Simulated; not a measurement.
# Pd3La, a composed functional: a self-consistent calculation at fixed positions

Program: an electronic-structure code (development build), plane waves with its own PAW datasets. The cell matches entry 1523422 of the Crystallography Open Database, at 0.998 times its volume per atom.

## Input

Lengths are in Å, energies in eV and positions fractional. Keys for the starting density, mixing and convergence are left out.

```yaml
crystal:
  lattice:
    - [4.224811, 0.0, 0.0]
    - [0.0, 4.224811, 0.0]
    - [0.0, 0.0, 4.224811]
  atoms:
    - { symbol: Pd, position: [0.0, 0.5, 0.5] }
    - { symbol: Pd, position: [0.5, 0.0, 0.5] }
    - { symbol: Pd, position: [0.5, 0.5, 0.0] }
    - { symbol: La, position: [0.0, 0.0, 0.0] }
kpoints:
  mp_grid: { grid: [3, 3, 3], shift: [0, 0, 0] }
magnetization:
  spin_polarized: false
scf:
  occupations: { method: fermi_dirac }
hamiltonian:
  pseudopotentials: { kind: paw }
  xc:
    exchange: pbe
    correlation: pbe
    exx: [{ coeff: 0.328, omega: 0.478 }, { coeff: 0.12 }]
basis:
  ecutwfc: 420
```

## Result

The hybrid ran on the mesh above. Its free energy and density were then corrected to a 4×4×4 mesh, by adding the change that a PBE run showed between the two meshes.

- Free energy: -27186.6593 eV per cell, -6796.6648 eV per atom (its zero depends on the PAW datasets)
- Valence electrons: 65
- k-points at the start of the run: 4
- Spin: not polarised

Electrons near each atom are the smooth valence density's integral over a sphere (radii in Å: Pd 1.40, La 1.40). The spheres may overlap, only waves up to 11 Å⁻¹ are summed, and the values aren't ionic charges.

| Atom | Electrons |
|---|---|
| Pd 1 | 17.33 |
| Pd 2 | 17.33 |
| Pd 3 | 17.33 |
| La 4 | 8.30 |

Long-wave Fourier components of the smooth valence density, as its integral over the cell times exp(-iG·r), in electrons:

| h k l | d, Å | Re | Im |
|---|---|---|---|
| 0 0 1 | 4.225 | -8.14 | 0.00 |
| 0 1 0 | 4.225 | -8.14 | 0.00 |
| 1 0 0 | 4.225 | -8.14 | 0.00 |
| 0 1 1 | 2.987 | -7.72 | 0.00 |
| 0 1 -1 | 2.987 | -7.72 | 0.00 |
| 1 0 1 | 2.987 | -7.72 | 0.00 |
| 1 0 -1 | 2.987 | -7.72 | 0.00 |
| 1 1 0 | 2.987 | -7.72 | 0.00 |
| 1 -1 0 | 2.987 | -7.72 | 0.00 |
| 1 1 1 | 2.439 | 31.4 | 0.00 |
| 1 1 -1 | 2.439 | 31.4 | 0.00 |
| 1 -1 1 | 2.439 | 31.4 | 0.00 |
| 1 -1 -1 | 2.439 | 31.4 | 0.00 |
| 0 0 2 | 2.112 | 25.8 | 0.00 |

This state isn't known to be the ground state.
